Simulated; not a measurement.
# Sr2Ag2As2, r2SCAN: a self-consistent calculation at fixed positions

Program: an electronic-structure code (development build), plane waves with its own PAW datasets. The cell matches entry 7209311 of the Crystallography Open Database, at 0.972 times its volume per atom.

## Input

Lengths are in Å, energies in eV and positions fractional. Keys for the starting density, mixing and convergence are left out.

```yaml
crystal:
  lattice:
    - [4.486109, 0.0, 0.0]
    - [-2.243055, 3.885085, 0.0]
    - [0.0, 0.0, 8.212482]
  atoms:
    - { symbol: Sr, position: [0.0, 0.0, 0.0] }
    - { symbol: Sr, position: [0.0, 0.0, 0.5] }
    - { symbol: Ag, position: [0.3333, 0.6667, 0.75] }
    - { symbol: Ag, position: [0.6666, 0.3333, 0.25] }
    - { symbol: As, position: [0.3333, 0.6667, 0.25] }
    - { symbol: As, position: [0.6666, 0.3333, 0.75] }
kpoints:
  mp_grid: { grid: [5, 5, 3], shift: [0.0, 0.0, 0.0] }
magnetization:
  spin_polarized: false
scf:
  occupations: { method: methfessel_paxton, width: 0.1055 }
  lower_state_search: "off"
hamiltonian:
  pseudopotentials: { kind: paw }
  xc: r2scan
basis:
  ecutwfc: 500
```

## Result

- Free energy: -32052.7417 eV per cell, -5342.1236 eV per atom (its zero depends on the PAW datasets)
- Energy extrapolated to zero smearing: -32052.7418 eV per cell
- Valence electrons: 88
- k-points at the start of the run: 18
- Spin: not polarised

Electrons near each atom are the smooth valence density's integral over a sphere (radii in Å: Sr 1.40, Ag 1.40, As 1.40). The spheres may overlap, only waves up to 11 Å⁻¹ are summed, and the values aren't ionic charges.

| Atom | Electrons |
|---|---|
| Sr 1 | 8.04 |
| Sr 2 | 8.04 |
| Ag 3 | 18.21 |
| Ag 4 | 18.21 |
| As 5 | 14.22 |
| As 6 | 14.22 |

Long-wave Fourier components of the smooth valence density, as its integral over the cell times exp(-iG·r), in electrons:

| h k l | d, Å | Re | Im |
|---|---|---|---|
| 0 0 2 | 4.106 | -41.7 | 0.00 |
| 0 1 0 | 3.885 | -14.6 | 0.00 |
| 1 0 0 | 3.885 | -14.6 | -0.01 |
| 1 -1 0 | 3.885 | -14.6 | -0.01 |
| 0 1 1 | 3.512 | -4.89 | 0.00 |
| 0 1 -1 | 3.512 | 4.89 | 0.00 |
| 1 0 1 | 3.512 | 4.89 | 0.00 |
| 1 0 -1 | 3.512 | -4.89 | 0.00 |
| 1 -1 1 | 3.512 | -4.89 | 0.00 |
| 1 -1 -1 | 3.512 | 4.89 | 0.00 |
| 0 1 2 | 2.822 | 30.3 | 0.00 |
| 0 1 -2 | 2.822 | 30.3 | 0.00 |
| 1 0 2 | 2.822 | 30.3 | 0.01 |
| 1 0 -2 | 2.822 | 30.3 | 0.01 |

This state isn't known to be the ground state.
